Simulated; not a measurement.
# Tl2Se6NaMo, r2SCAN: a self-consistent calculation at fixed positions

Program: an electronic-structure code (development build), plane waves with its own PAW datasets. The cell is a known structure type with other elements put in, then strained and with its atoms displaced. It was generated, and needn't be a real material.

## Input

Lengths are in Å, energies in eV and positions fractional. Keys for the starting density, mixing and convergence are left out.

```yaml
crystal:
  lattice:
    - [-0.092064, 5.146784, 4.889558]
    - [4.892653, -0.00485, 4.802344]
    - [4.861978, 5.028895, 0.025825]
  atoms:
    - { symbol: Tl, position: [0.237131, 0.246889, 0.268341] }
    - { symbol: Tl, position: [0.76626, 0.740656, 0.74153] }
    - { symbol: Se, position: [0.759213, 0.241375, 0.234297] }
    - { symbol: Se, position: [0.254256, 0.778304, 0.217105] }
    - { symbol: Se, position: [0.24382, 0.762454, 0.781294] }
    - { symbol: Se, position: [0.747012, 0.258706, 0.757689] }
    - { symbol: Se, position: [0.229034, 0.239695, 0.75192] }
    - { symbol: Se, position: [0.752853, 0.755528, 0.242387] }
    - { symbol: Na, position: [0.502388, 0.497549, 0.51008] }
    - { symbol: Mo, position: [0.008988, 0.985656, 0.013718] }
kpoints:
  mp_grid: { grid: [3, 3, 3], shift: [0.0, 0.0, 0.0] }
magnetization:
  spin_polarized: false
scf:
  occupations: { method: fermi_dirac }
  lower_state_search: "off"
hamiltonian:
  pseudopotentials: { kind: paw }
  xc: r2scan
total_charge: -2
basis:
  ecutwfc: 500
```

## Result

- Free energy: -62225.4712 eV per cell, -6222.5471 eV per atom (its zero depends on the PAW datasets)
- Energy extrapolated to zero smearing: -62225.3767 eV per cell
- Valence electrons: 147
- k-points at the start of the run: 14
- Spin: not polarised

Electrons near each atom are the smooth valence density's integral over a sphere (radii in Å: Tl 1.40, Se 1.40, Na 1.40, Mo 1.40). The spheres may overlap, only waves up to 11 Å⁻¹ are summed, and the values aren't ionic charges.

| Atom | Electrons |
|---|---|
| Tl 1 | 11.18 |
| Tl 2 | 11.18 |
| Se 3 | 15.23 |
| Se 4 | 15.29 |
| Se 5 | 15.35 |
| Se 6 | 15.11 |
| Se 7 | 15.30 |
| Se 8 | 15.24 |
| Na 9 | 8.80 |
| Mo 10 | 13.32 |

Long-wave Fourier components of the smooth valence density, as its integral over the cell times exp(-iG·r), in electrons:

| h k l | d, Å | Re | Im |
|---|---|---|---|
| 1 0 0 | 5.824 | 8.38 | -0.38 |
| 0 1 0 | 5.688 | 8.08 | 0.63 |
| 1 1 1 | 5.683 | 12.3 | -0.20 |
| 0 0 1 | 5.646 | 10.3 | -0.30 |
| 1 0 1 | 5.088 | 26.2 | -2.97 |
| 0 1 1 | 4.922 | 27.0 | 1.02 |
| 1 1 0 | 4.832 | 26.2 | -5.96 |
| 1 -1 0 | 3.581 | 8.16 | -4.13 |
| 2 1 1 | 3.544 | 8.23 | -6.06 |
| 1 1 2 | 3.495 | 9.08 | 1.72 |
| 1 0 -1 | 3.469 | 7.78 | -2.90 |
| 0 1 -1 | 3.465 | 8.31 | 8.71 |
| 1 2 1 | 3.427 | 8.37 | -3.69 |
| 2 0 1 | 3.088 | -0.61 | -0.64 |

This state isn't known to be the ground state.
